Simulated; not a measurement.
# O6Se2Ag6N2, PBE: a self-consistent calculation at fixed positions

Program: an electronic-structure code (development build), plane waves with its own PAW datasets. The cell is strained, with displaced atoms. It was generated, and needn't be a real material.

## Input

Lengths are in Å, energies in eV and positions fractional. Keys for the starting density, mixing and convergence are left out.

```yaml
crystal:
  lattice:
    - [4.130908, 2.471409, 3.702775]
    - [-4.116555, 2.380189, 3.745538]
    - [-0.071822, -4.951419, 3.788483]
  atoms:
    - { symbol: O, position: [0.178909, 0.158871, 0.847455] }
    - { symbol: O, position: [0.847148, 0.177612, 0.137889] }
    - { symbol: O, position: [0.150397, 0.839815, 0.178144] }
    - { symbol: O, position: [0.350741, 0.635301, 0.673562] }
    - { symbol: O, position: [0.641498, 0.690131, 0.34352] }
    - { symbol: O, position: [0.681563, 0.342141, 0.631409] }
    - { symbol: Se, position: [0.000635, 0.003518, 0.991863] }
    - { symbol: Se, position: [0.497621, 0.499685, 0.527326] }
    - { symbol: Ag, position: [0.980502, 0.829609, 0.520989] }
    - { symbol: Ag, position: [0.513278, 0.985986, 0.832044] }
    - { symbol: Ag, position: [0.826533, 0.518543, 0.986603] }
    - { symbol: Ag, position: [0.017935, 0.325951, 0.48067] }
    - { symbol: Ag, position: [0.336889, 0.481757, 0.022988] }
    - { symbol: Ag, position: [0.4739, 0.031355, 0.335477] }
    - { symbol: "N", position: [0.845833, 0.857954, 0.846487] }
    - { symbol: "N", position: [0.358581, 0.3535, 0.353964] }
kpoints:
  mp_grid: { grid: [3, 3, 3], shift: [0.0, 0.0, 0.0] }
magnetization:
  spin_polarized: false
scf:
  occupations: { method: tetrahedron }
  lower_state_search: "off"
hamiltonian:
  pseudopotentials: { kind: paw }
  xc: pbe
basis:
  ecutwfc: 420
```

## Result

- Free energy: -60637.1509 eV per cell, -3789.8219 eV per atom (its zero depends on the PAW datasets)
- Valence electrons: 192
- k-points at the start of the run: 14
- Spin: not polarised

Electrons near each atom are the smooth valence density's integral over a sphere (radii in Å: O 0.95, Se 1.40, Ag 1.40, N 1.02). The spheres may overlap, only waves up to 11 Å⁻¹ are summed, and the values aren't ionic charges.

| Atom | Electrons |
|---|---|
| O 1 | 5.74 |
| O 2 | 5.77 |
| O 3 | 5.69 |
| O 4 | 6.02 |
| O 5 | 5.62 |
| O 6 | 5.94 |
| Se 7 | 17.80 |
| Se 8 | 18.72 |
| Ag 9 | 17.97 |
| Ag 10 | 18.04 |
| Ag 11 | 17.99 |
| Ag 12 | 18.00 |
| Ag 13 | 17.98 |
| Ag 14 | 18.11 |
| N 15 | 5.10 |
| N 16 | 5.06 |

Long-wave Fourier components of the smooth valence density, as its integral over the cell times exp(-iG·r), in electrons:

| h k l | d, Å | Re | Im |
|---|---|---|---|
| 0 0 1 | 6.215 | -0.50 | 2.18 |
| 1 0 0 | 6.053 | -1.47 | -0.75 |
| 0 1 0 | 6.022 | -0.02 | -2.66 |
| 0 1 1 | 4.482 | 1.05 | 1.32 |
| 1 1 0 | 4.432 | 2.61 | 1.48 |
| 1 0 1 | 4.412 | 1.15 | 0.63 |
| 1 0 -1 | 4.264 | 11.6 | 1.72 |
| 0 1 -1 | 4.183 | 11.2 | 0.58 |
| 1 -1 0 | 4.123 | 13.1 | -1.25 |
| 1 1 1 | 3.745 | 0.30 | 0.72 |
| 1 1 -1 | 3.486 | 0.77 | -3.34 |
| 1 -1 -1 | 3.474 | 1.58 | -2.11 |
| 1 -1 1 | 3.399 | -0.81 | 2.93 |
| 0 0 2 | 3.108 | 46.5 | 16.9 |

This state isn't known to be the ground state.
